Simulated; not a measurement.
# Cs2Ni2Br6, PBE: a self-consistent calculation at fixed positions

Program: an electronic-structure code (development build), plane waves with its own PAW datasets. The cell matches entry 1562944 of the Crystallography Open Database, at 0.973 times its volume per atom.

## Input

Lengths are in Å, energies in eV and positions fractional. Keys for the starting density, mixing and convergence are left out.

```yaml
crystal:
  lattice:
    - [7.364483, 0.0, 0.0]
    - [-3.682241, 6.377831, 0.0]
    - [0.0, 0.0, 6.146616]
  atoms:
    - { symbol: Cs, position: [0.3333, 0.6667, 0.75] }
    - { symbol: Cs, position: [0.6666, 0.3333, 0.25] }
    - { symbol: Ni, position: [0.0, 0.0, 0.0] }
    - { symbol: Ni, position: [0.0, 0.0, 0.5] }
    - { symbol: Br, position: [0.15752, 0.31504, 0.25] }
    - { symbol: Br, position: [0.84248, 0.15752, 0.75] }
    - { symbol: Br, position: [0.68496, 0.84248, 0.25] }
    - { symbol: Br, position: [0.84248, 0.68496, 0.75] }
    - { symbol: Br, position: [0.15752, 0.84248, 0.25] }
    - { symbol: Br, position: [0.31504, 0.15752, 0.75] }
kpoints:
  mp_grid: { grid: [3, 3, 3], shift: [0.0, 0.0, 0.5] }
magnetization:
  spin_polarized: false
scf:
  occupations: { method: fermi_dirac }
  lower_state_search: "off"
hamiltonian:
  pseudopotentials: { kind: paw }
  xc: pbe
total_charge: 2
basis:
  ecutwfc: 420
```

## Result

- Free energy: -39739.1096 eV per cell, -3973.9110 eV per atom (its zero depends on the PAW datasets)
- Energy extrapolated to zero smearing: -39738.9250 eV per cell
- Valence electrons: 94
- k-points at the start of the run: 8
- Spin: not polarised

Electrons near each atom are the smooth valence density's integral over a sphere (radii in Å: Cs 1.40, Ni 1.38, Br 1.40). The spheres may overlap, only waves up to 11 Å⁻¹ are summed, and the values aren't ionic charges.

| Atom | Electrons |
|---|---|
| Cs 1 | 6.62 |
| Cs 2 | 6.62 |
| Ni 3 | 17.27 |
| Ni 4 | 17.27 |
| Br 5 | 5.95 |
| Br 6 | 5.95 |
| Br 7 | 5.95 |
| Br 8 | 5.95 |
| Br 9 | 5.95 |
| Br 10 | 5.95 |

Long-wave Fourier components of the smooth valence density, as its integral over the cell times exp(-iG·r), in electrons:

| h k l | d, Å | Re | Im |
|---|---|---|---|
| 0 1 0 | 6.378 | 34.5 | 0.00 |
| 1 0 0 | 6.378 | 34.5 | 0.00 |
| 1 -1 0 | 6.378 | 34.5 | 0.00 |
| 0 1 1 | 4.426 | -2.19 | 0.00 |
| 0 1 -1 | 4.426 | 2.19 | 0.00 |
| 1 0 1 | 4.426 | 2.19 | 0.00 |
| 1 0 -1 | 4.426 | -2.19 | 0.00 |
| 1 -1 1 | 4.426 | -2.19 | 0.00 |
| 1 -1 -1 | 4.426 | 2.19 | 0.00 |
| 1 1 0 | 3.682 | 30.0 | 0.00 |
| 1 -2 0 | 3.682 | 30.0 | 0.00 |
| 2 -1 0 | 3.682 | 30.0 | 0.01 |
| 0 2 0 | 3.189 | 15.1 | 0.00 |
| 2 0 0 | 3.189 | 15.1 | 0.00 |

This state isn't known to be the ground state.
